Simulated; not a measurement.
# Sc6PtNa2, PBE with spin-orbit coupling: a self-consistent calculation at fixed positions

Program: an electronic-structure code (development build), plane waves with its own PAW datasets. The cell is a known structure type with other elements put in, then strained and with its atoms displaced. It was generated, and needn't be a real material.

## Input

Lengths are in Å, energies in eV and positions fractional. Keys for the starting density, mixing and convergence are left out.

```yaml
crystal:
  lattice:
    - [3.802144, 6.238161, 0.00313]
    - [-3.934234, 6.314423, 0.226061]
    - [-0.110856, 0.0658, 3.877726]
  atoms:
    - { symbol: Sc, position: [0.231945, 0.752557, 0.981659] }
    - { symbol: Sc, position: [0.728712, 0.998419, 0.006101] }
    - { symbol: Sc, position: [0.984003, 0.202216, 0.967689] }
    - { symbol: Sc, position: [0.580697, 0.417502, 0.471681] }
    - { symbol: Sc, position: [0.351146, 0.02341, 0.526] }
    - { symbol: Sc, position: [0.936189, 0.644824, 0.516983] }
    - { symbol: Pt, position: [0.963389, 0.983738, 0.507015] }
    - { symbol: Na, position: [0.358417, 0.376118, 0.959097] }
    - { symbol: Na, position: [0.637943, 0.681243, 0.966875] }
kpoints:
  mp_grid: { grid: [3, 3, 5], shift: [0.5, 0.0, 0.5] }
magnetization:
  noncollinear: true
  spin_orbit: true
scf:
  occupations: { method: fermi_dirac }
hamiltonian:
  pseudopotentials: { kind: paw_fr }
  xc: pbe
basis:
  ecutwfc: 420
```

## Result

- Free energy: -28342.8099 eV per cell, -3149.2011 eV per atom (its zero depends on the PAW datasets)
- Energy extrapolated to zero smearing: -28342.6103 eV per cell
- Valence electrons: 102
- k-points at the start of the run: 23
- Spin: spinor wavefunctions, with every site's spin moment under 0.01 μB

Electrons near each atom are the smooth valence density's integral over a sphere (radii in Å: Sc 1.40, Pt 1.40, Na 1.40). The spheres may overlap, only waves up to 11 Å⁻¹ are summed, and the values aren't ionic charges.

| Atom | Electrons |
|---|---|
| Sc 1 | 9.72 |
| Sc 2 | 9.84 |
| Sc 3 | 9.76 |
| Sc 4 | 9.52 |
| Sc 5 | 9.48 |
| Sc 6 | 9.56 |
| Pt 7 | 17.34 |
| Na 8 | 8.67 |
| Na 9 | 8.70 |

Long-wave Fourier components of the smooth valence density, as its integral over the cell times exp(-iG·r), in electrons:

| h k l | d, Å | Re | Im |
|---|---|---|---|
| 0 1 0 | 6.635 | 14.6 | 5.33 |
| 1 0 0 | 6.524 | 9.21 | 5.18 |
| 1 1 0 | 6.273 | 17.2 | 5.51 |
| 0 0 1 | 3.871 | 1.22 | 6.77 |
| 1 -1 0 | 3.863 | 18.8 | -2.09 |
| 1 2 0 | 3.707 | 5.76 | -4.82 |
| 2 1 0 | 3.649 | 6.71 | 0.73 |
| 0 1 1 | 3.446 | -7.71 | 0.19 |
| 1 0 -1 | 3.374 | -12.2 | -3.62 |
| 1 1 1 | 3.346 | -0.99 | -2.19 |
| 0 2 0 | 3.317 | 9.89 | -2.11 |
| 1 0 1 | 3.286 | -7.64 | -1.47 |
| 2 0 0 | 3.262 | 7.67 | 8.75 |
| 0 1 -1 | 3.250 | -6.37 | -0.90 |

This state isn't known to be the ground state.
